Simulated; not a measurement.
# Cs8P11, a composed functional: a self-consistent calculation at fixed positions

Program: an electronic-structure code (development build), plane waves with its own PAW datasets. The cell is a crystal's, with a point defect. It was generated, and needn't be a real material.

## Input

Lengths are in Å, energies in eV and positions fractional. Keys for the starting density, mixing and convergence are left out.

```yaml
crystal:
  lattice:
    - [-0.056697, -7.558979, 4.812384]
    - [4.832658, -0.011212, 4.734661]
    - [-4.694924, 7.320686, 9.305975]
  atoms:
    - { symbol: Cs, position: [0.116721, 0.118454, 0.608904] }
    - { symbol: Cs, position: [0.63814, 0.602338, 0.138762] }
    - { symbol: Cs, position: [0.362569, 0.370704, 0.86635] }
    - { symbol: Cs, position: [0.872798, 0.879414, 0.380433] }
    - { symbol: P, position: [0.474816, 0.643464, 0.639779] }
    - { symbol: P, position: [0.027402, 0.137293, 0.129931] }
    - { symbol: P, position: [0.192401, 0.057694, 0.067091] }
    - { symbol: P, position: [0.704864, 0.547052, 0.56596] }
    - { symbol: P, position: [0.014483, 0.860363, 0.8645] }
    - { symbol: P, position: [0.502486, 0.363611, 0.366069] }
    - { symbol: P, position: [0.31648, 0.415112, 0.45119] }
    - { symbol: P, position: [0.792331, 0.944259, 0.942958] }
    - { symbol: P, position: [0.286136, 0.578349, 0.567802] }
    - { symbol: P, position: [0.755064, 0.092712, 0.063863] }
    - { symbol: P, position: [0.728638, 0.393978, 0.434561] }
    - { symbol: Cs, position: [0.364308, 0.923419, 0.35812] }
    - { symbol: Cs, position: [0.845012, 0.452956, 0.857373] }
    - { symbol: Cs, position: [0.141075, 0.570931, 0.145029] }
    - { symbol: Cs, position: [0.634491, 0.077079, 0.642175] }
kpoints:
  mp_grid: { grid: [3, 3, 2], shift: [0.0, 0.5, 0.5] }
magnetization:
  spin_polarized: false
scf:
  occupations: { method: fermi_dirac }
  lower_state_search: "off"
hamiltonian:
  pseudopotentials: { kind: paw }
  xc: { exchange: b88, correlation: lda }
basis:
  ecutwfc: 420
```

## Result

- Free energy: -54580.7940 eV per cell, -2872.6734 eV per atom (its zero depends on the PAW datasets)
- Energy extrapolated to zero smearing: -54580.7016 eV per cell
- Valence electrons: 127
- k-points at the start of the run: 9
- Spin: not polarised

Electrons near each atom are the smooth valence density's integral over a sphere (radii in Å: Cs 1.40, P 1.39). The spheres may overlap, only waves up to 11 Å⁻¹ are summed, and the values aren't ionic charges.

| Atom | Electrons |
|---|---|
| Cs 1 | 6.72 |
| Cs 2 | 6.71 |
| Cs 3 | 6.71 |
| Cs 4 | 6.71 |
| P 5 | 4.74 |
| P 6 | 5.15 |
| P 7 | 5.14 |
| P 8 | 4.66 |
| P 9 | 4.40 |
| P 10 | 4.85 |
| P 11 | 5.05 |
| P 12 | 4.79 |
| P 13 | 4.98 |
| P 14 | 4.67 |
| P 15 | 4.71 |
| Cs 16 | 6.74 |
| Cs 17 | 6.74 |
| Cs 18 | 6.74 |
| Cs 19 | 6.76 |

Long-wave Fourier components of the smooth valence density, as its integral over the cell times exp(-iG·r), in electrons:

| h k l | d, Å | Re | Im |
|---|---|---|---|
| 0 0 1 | 12.086 | -5.89 | -1.95 |
| 1 0 0 | 8.143 | -1.49 | 3.88 |
| 1 0 -1 | 7.493 | 19.0 | 4.50 |
| 1 0 1 | 6.196 | 11.6 | 3.04 |
| 1 1 0 | 6.175 | 11.3 | 3.38 |
| 0 1 1 | 6.155 | 8.09 | -2.50 |
| 0 0 2 | 6.043 | 11.8 | -3.68 |
| 0 1 0 | 5.981 | -3.50 | -3.32 |
| 1 1 1 | 5.894 | -6.93 | 1.70 |
| 1 0 -2 | 5.405 | 5.35 | 2.95 |
| 1 1 -1 | 5.174 | -0.85 | 2.95 |
| 0 1 2 | 5.095 | 1.10 | -5.17 |
| 0 1 -1 | 4.811 | -4.50 | 1.10 |
| 1 1 2 | 4.712 | -10.9 | -0.70 |

This state isn't known to be the ground state.
